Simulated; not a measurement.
# Cu2ZnTeS4, LDA: a self-consistent calculation at fixed positions

Program: an electronic-structure code (development build), plane waves with its own PAW datasets. The cell is a known structure type with other elements put in, at an estimated volume. It was generated, and needn't be a real material.

## Input

Lengths are in Å, energies in eV and positions fractional. Keys for the starting density, mixing and convergence are left out.

```yaml
crystal:
  lattice:
    - [0.0, 5.57670003, 0.0]
    - [5.57670003, 0.0, 0.0]
    - [2.78835052, 2.78835052, -5.56705373]
  atoms:
    - { symbol: Cu, position: [0.0, 0.0, 0.0], spin: 1, spin_axis: [-0.85646, 0.15448, 0.49256] }
    - { symbol: Cu, position: [0.75, 0.25, 0.5], spin: 1, spin_axis: [0.63568, -0.76994, -0.05578] }
    - { symbol: Zn, position: [0.25, 0.75, 0.5] }
    - { symbol: Te, position: [0.5, 0.5, 0.0] }
    - { symbol: S, position: [0.37161, 0.88441, 0.74358] }
    - { symbol: S, position: [0.11559, 0.11519, 0.25642] }
    - { symbol: S, position: [0.88481, 0.37201, 0.74358] }
    - { symbol: S, position: [0.62799, 0.62839, 0.25642] }
kpoints:
  mp_grid: { grid: [4, 4, 3], shift: [0.5, 0.5, 0.5] }
magnetization:
  noncollinear: true
  spin_orbit: false
scf:
  occupations: { method: fermi_dirac }
hamiltonian:
  pseudopotentials: { kind: paw }
  xc: lda
total_charge: -1
basis:
  ecutwfc: 420
```

## Result

- Free energy: -26655.7766 eV per cell, -3331.9721 eV per atom (its zero depends on the PAW datasets)
- Energy extrapolated to zero smearing: -26655.6997 eV per cell
- Valence electrons: 91
- k-points at the start of the run: 24
- Spin: spinor wavefunctions, with every site's spin moment under 0.01 μB

Electrons near each atom are the smooth valence density's integral over a sphere (radii in Å: Cu 1.40, Zn 1.40, Te 1.40, S 1.32). The spheres may overlap, only waves up to 11 Å⁻¹ are summed, and the values aren't ionic charges.

| Atom | Electrons |
|---|---|
| Cu 1 | 18.52 |
| Cu 2 | 18.53 |
| Zn 3 | 11.35 |
| Te 4 | 14.19 |
| S 5 | 5.41 |
| S 6 | 5.41 |
| S 7 | 5.41 |
| S 8 | 5.41 |

Long-wave Fourier components of the smooth valence density, as its integral over the cell times exp(-iG·r), in electrons:

| h k l | d, Å | Re | Im |
|---|---|---|---|
| 0 0 1 | 5.567 | 1.88 | 0.00 |
| 0 1 0 | 4.986 | 4.88 | -6.77 |
| 1 0 0 | 4.986 | 4.88 | 6.78 |
| 0 1 1 | 4.986 | 4.89 | 6.77 |
| 1 0 1 | 4.986 | 4.89 | -6.78 |
| 1 -1 0 | 3.943 | 1.84 | 0.00 |
| 1 1 1 | 3.943 | 1.84 | 0.00 |
| 1 -1 -1 | 3.218 | 48.6 | 11.7 |
| 1 1 0 | 3.218 | 48.6 | -11.7 |
| 1 1 2 | 3.218 | 48.6 | 11.7 |
| 1 -1 1 | 3.218 | 48.6 | -11.7 |
| 0 1 -1 | 3.090 | 4.90 | 6.26 |
| 1 0 -1 | 3.090 | 4.90 | -6.26 |
| 0 1 2 | 3.090 | 4.90 | -6.26 |

This state isn't known to be the ground state.
